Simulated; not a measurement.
# Ga2SiMn3Ho3, a composed functional: a self-consistent calculation at fixed positions

Program: an electronic-structure code (development build), plane waves with its own PAW datasets. The cell matches entry 1532928 of the Crystallography Open Database, at 0.960 times its volume per atom.

## Input

Lengths are in Å, energies in eV and positions fractional. Keys for the starting density, mixing and convergence are left out.

```yaml
crystal:
  lattice:
    - [6.85051688, 0.0, 0.0]
    - [-3.42525844, 5.93272125, 0.0]
    - [0.0, 0.0, 4.18193276]
  atoms:
    - { symbol: Ga, position: [0.3333, 0.6667, 0.0] }
    - { symbol: Ga, position: [0.6667, 0.3333, 0.0] }
    - { symbol: Si, position: [0.0, 0.0, 0.5] }
    - { symbol: Mn, position: [0.237, 0.0, 0.0] }
    - { symbol: Mn, position: [0.763, 0.763, 0.0] }
    - { symbol: Mn, position: [0.0, 0.237, 0.0] }
    - { symbol: Ho, position: [0.567, 0.0, 0.5] }
    - { symbol: Ho, position: [0.433, 0.433, 0.5] }
    - { symbol: Ho, position: [0.0, 0.567, 0.5] }
kpoints:
  mp_grid: { grid: [3, 3, 4], shift: [0.0, 0.0, 0.5] }
magnetization:
  spin_polarized: false
scf:
  occupations: { method: cold, width: 0.1227 }
  lower_state_search: "off"
hamiltonian:
  pseudopotentials: { kind: paw }
  xc: { exchange: { rpbe: 0.37, b88: 0.63 }, correlation: pbe }
basis:
  ecutwfc: 420
```

## Result

- Free energy: -53957.6665 eV per cell, -5995.2963 eV per atom (its zero depends on the PAW datasets)
- Energy extrapolated to zero smearing: -53957.6897 eV per cell
- Valence electrons: 138
- k-points at the start of the run: 8
- Spin: not polarised

Electrons near each atom are the smooth valence density's integral over a sphere (radii in Å: Ga 1.40, Si 1.40, Mn 1.40, Ho 1.40). The spheres may overlap, only waves up to 11 Å⁻¹ are summed, and the values aren't ionic charges.

| Atom | Electrons |
|---|---|
| Ga 1 | 12.24 |
| Ga 2 | 12.24 |
| Si 3 | 3.30 |
| Mn 4 | 14.35 |
| Mn 5 | 14.35 |
| Mn 6 | 14.35 |
| Ho 7 | 19.02 |
| Ho 8 | 19.02 |
| Ho 9 | 19.02 |

Long-wave Fourier components of the smooth valence density, as its integral over the cell times exp(-iG·r), in electrons:

| h k l | d, Å | Re | Im |
|---|---|---|---|
| 1 -1 0 | 5.933 | -8.21 | 0.00 |
| 0 1 0 | 5.933 | -8.19 | 0.00 |
| 1 0 0 | 5.933 | -8.19 | 0.00 |
| 0 0 1 | 4.182 | 7.01 | 0.00 |
| 1 -2 0 | 3.425 | -5.38 | 2.53 |
| 2 -1 0 | 3.425 | -5.38 | -2.53 |
| 1 1 0 | 3.425 | -5.38 | 2.53 |
| 1 -1 1 | 3.418 | 13.9 | 0.00 |
| 1 -1 -1 | 3.418 | 13.9 | 0.00 |
| 0 1 1 | 3.418 | 14.0 | 0.00 |
| 0 1 -1 | 3.418 | 14.0 | 0.00 |
| 1 0 1 | 3.418 | 14.0 | 0.00 |
| 1 0 -1 | 3.418 | 14.0 | 0.00 |
| 2 -2 0 | 2.966 | 13.4 | 0.00 |

This state isn't known to be the ground state.
